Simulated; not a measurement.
# Ho2Si4Os4, PBE: a self-consistent calculation at fixed positions

Program: an electronic-structure code (development build), plane waves with its own PAW datasets. The cell is a known structure type with other elements put in, at an estimated volume. It was generated, and needn't be a real material.

## Input

Lengths are in Å, energies in eV and positions fractional. Keys for the starting density, mixing and convergence are left out.

```yaml
crystal:
  lattice:
    - [4.15654351, 4.15654351, 0.0]
    - [6.23481476, 2.07827125, -4.86091336]
    - [2.07827125, 6.23481476, -4.86091336]
  atoms:
    - { symbol: Ho, position: [0.0, 0.0, 0.0], spin: 4.0 }
    - { symbol: Ho, position: [0.5, 0.5, 0.5], spin: -4.0 }
    - { symbol: Si, position: [0.2452, 0.1274, 0.1274], spin: 0.0 }
    - { symbol: Si, position: [0.7452, 0.6274, 0.6274], spin: 0.0 }
    - { symbol: Si, position: [0.2548, 0.3726, 0.3726], spin: 0.0 }
    - { symbol: Si, position: [0.7548, 0.8726, 0.8726], spin: 0.0 }
    - { symbol: Os, position: [0.25, 0.0, 0.5], spin: 2.0 }
    - { symbol: Os, position: [0.75, 0.5, 0.0], spin: -2.0 }
    - { symbol: Os, position: [0.25, 0.5, 0.0], spin: 2.0 }
    - { symbol: Os, position: [0.75, 0.0, 0.5], spin: -2.0 }
kpoints:
  mp_grid: { grid: [5, 4, 4], shift: [0.0, 0.0, 0.0] }
magnetization:
  spin_polarized: true
scf:
  occupations: { method: fermi_dirac }
hamiltonian:
  pseudopotentials: { kind: paw }
  xc: pbe
basis:
  ecutwfc: 420
```

## Result

- Free energy: -70726.7015 eV per cell, -7072.6702 eV per atom (its zero depends on the PAW datasets)
- Energy extrapolated to zero smearing: -70726.5276 eV per cell
- Valence electrons: 122
- k-points at the start of the run: 42 (the crystal's symmetry wasn't imposed)
- Spin: collinear
- Total spin moment of the cell: about 0.0 μB

Electrons near each atom are the smooth valence density's integral over a sphere (radii in Å: Ho 1.40, Si 1.40, Os 1.40). The spheres may overlap, only waves up to 11 Å⁻¹ are summed, and the values aren't ionic charges. The spin moments are the program's own, from other spheres that don't overlap.

| Atom | Electrons | Spin moment, μB |
|---|---|---|
| Ho 1 | 18.86 | 3.66 |
| Ho 2 | 18.86 | -3.65 |
| Si 3 | 4.11 | 0.00 |
| Si 4 | 4.11 | 0.00 |
| Si 5 | 4.11 | 0.00 |
| Si 6 | 4.11 | 0.00 |
| Os 7 | 15.13 | 0.00 |
| Os 8 | 15.13 | 0.00 |
| Os 9 | 15.13 | 0.00 |
| Os 10 | 15.13 | 0.00 |

Long-wave Fourier components of the smooth valence density, as its integral over the cell times exp(-iG·r), in electrons:

| h k l | d, Å | Re | Im |
|---|---|---|---|
| 0 1 1 | 4.861 | -17.1 | 0.00 |
| 1 1 0 | 3.822 | 26.0 | 0.00 |
| 1 0 1 | 3.822 | 26.0 | 0.00 |
| 1 2 1 | 3.822 | 26.0 | 0.00 |
| 1 1 2 | 3.822 | 26.0 | 0.00 |
| 0 1 -1 | 2.939 | -4.93 | 0.00 |
| 2 2 2 | 2.939 | -4.95 | 0.00 |
| 1 0 -1 | 2.556 | 25.7 | 0.00 |
| 1 -1 0 | 2.556 | 25.7 | 0.00 |
| 1 3 2 | 2.556 | 25.7 | 0.00 |
| 1 2 3 | 2.556 | 25.7 | 0.00 |
| 2 1 1 | 2.515 | 52.8 | 0.00 |
| 0 0 2 | 2.515 | 52.8 | 0.00 |
| 0 2 0 | 2.515 | 52.8 | 0.00 |

This state isn't known to be the ground state. An open f shell has many self-consistent states, and a run often ends in a higher one.
